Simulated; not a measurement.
# In2As4Hg2, PBE with spin-orbit coupling: a self-consistent calculation at fixed positions

Program: an electronic-structure code (development build), plane waves with its own PAW datasets. The cell is a known structure type with other elements put in, then strained and with its atoms displaced. It was generated, and needn't be a real material.

## Input

Lengths are in Å, energies in eV and positions fractional. Keys for the starting density, mixing and convergence are left out.

```yaml
crystal:
  lattice:
    - [-0.091207, 5.983932, -0.001618]
    - [6.376512, -0.091207, 0.046924]
    - [3.095728, 2.94798, -6.129682]
  atoms:
    - { symbol: In, position: [0.48902, 0.505691, 0.007757] }
    - { symbol: In, position: [0.248144, 0.748969, 0.5087] }
    - { symbol: As, position: [0.369329, 0.357797, 0.751299] }
    - { symbol: As, position: [0.637304, 0.123949, 0.248322] }
    - { symbol: As, position: [0.869676, 0.886074, 0.757274] }
    - { symbol: As, position: [0.111463, 0.628796, 0.252044] }
    - { symbol: Hg, position: [0.00279, 0.002657, 0.995661] }
    - { symbol: Hg, position: [0.749103, 0.258568, 0.49148] }
kpoints:
  mp_grid: { grid: [4, 3, 3], shift: [0.5, 0.0, 0.0] }
magnetization:
  noncollinear: true
  spin_orbit: true
scf:
  occupations: { method: fermi_dirac }
hamiltonian:
  pseudopotentials: { kind: paw_fr }
  xc: pbe
basis:
  ecutwfc: 420
```

## Result

- Free energy: -58332.3654 eV per cell, -7291.5457 eV per atom (its zero depends on the PAW datasets)
- Energy extrapolated to zero smearing: -58332.2935 eV per cell
- Valence electrons: 126
- k-points at the start of the run: 18
- Spin: spinor wavefunctions, with every site's spin moment under 0.01 μB

Electrons near each atom are the smooth valence density's integral over a sphere (radii in Å: In 1.40, As 1.40, Hg 1.40). The spheres may overlap, only waves up to 11 Å⁻¹ are summed, and the values aren't ionic charges.

| Atom | Electrons |
|---|---|
| In 1 | 11.43 |
| In 2 | 11.43 |
| As 3 | 13.99 |
| As 4 | 13.98 |
| As 5 | 13.98 |
| As 6 | 14.01 |
| Hg 7 | 18.71 |
| Hg 8 | 18.67 |

Long-wave Fourier components of the smooth valence density, as its integral over the cell times exp(-iG·r), in electrons:

| h k l | d, Å | Re | Im |
|---|---|---|---|
| 0 0 1 | 6.152 | 0.71 | -0.41 |
| 0 1 0 | 5.694 | 7.43 | -7.68 |
| 0 1 1 | 5.625 | 8.47 | 9.02 |
| 1 0 1 | 5.380 | 9.48 | -7.32 |
| 1 0 0 | 5.379 | 7.94 | 6.83 |
| 1 -1 0 | 4.428 | -0.01 | 0.08 |
| 1 1 1 | 4.299 | 0.11 | -0.78 |
| 1 -1 1 | 3.612 | 45.7 | 46.6 |
| 1 -1 -1 | 3.576 | 46.6 | -42.7 |
| 1 1 0 | 3.540 | 44.1 | 43.4 |
| 1 1 2 | 3.507 | 44.7 | -44.1 |
| 0 1 -1 | 3.473 | 6.34 | 3.59 |
| 0 1 2 | 3.426 | 4.60 | -2.38 |
| 1 0 2 | 3.383 | 1.53 | 5.77 |

This state isn't known to be the ground state.
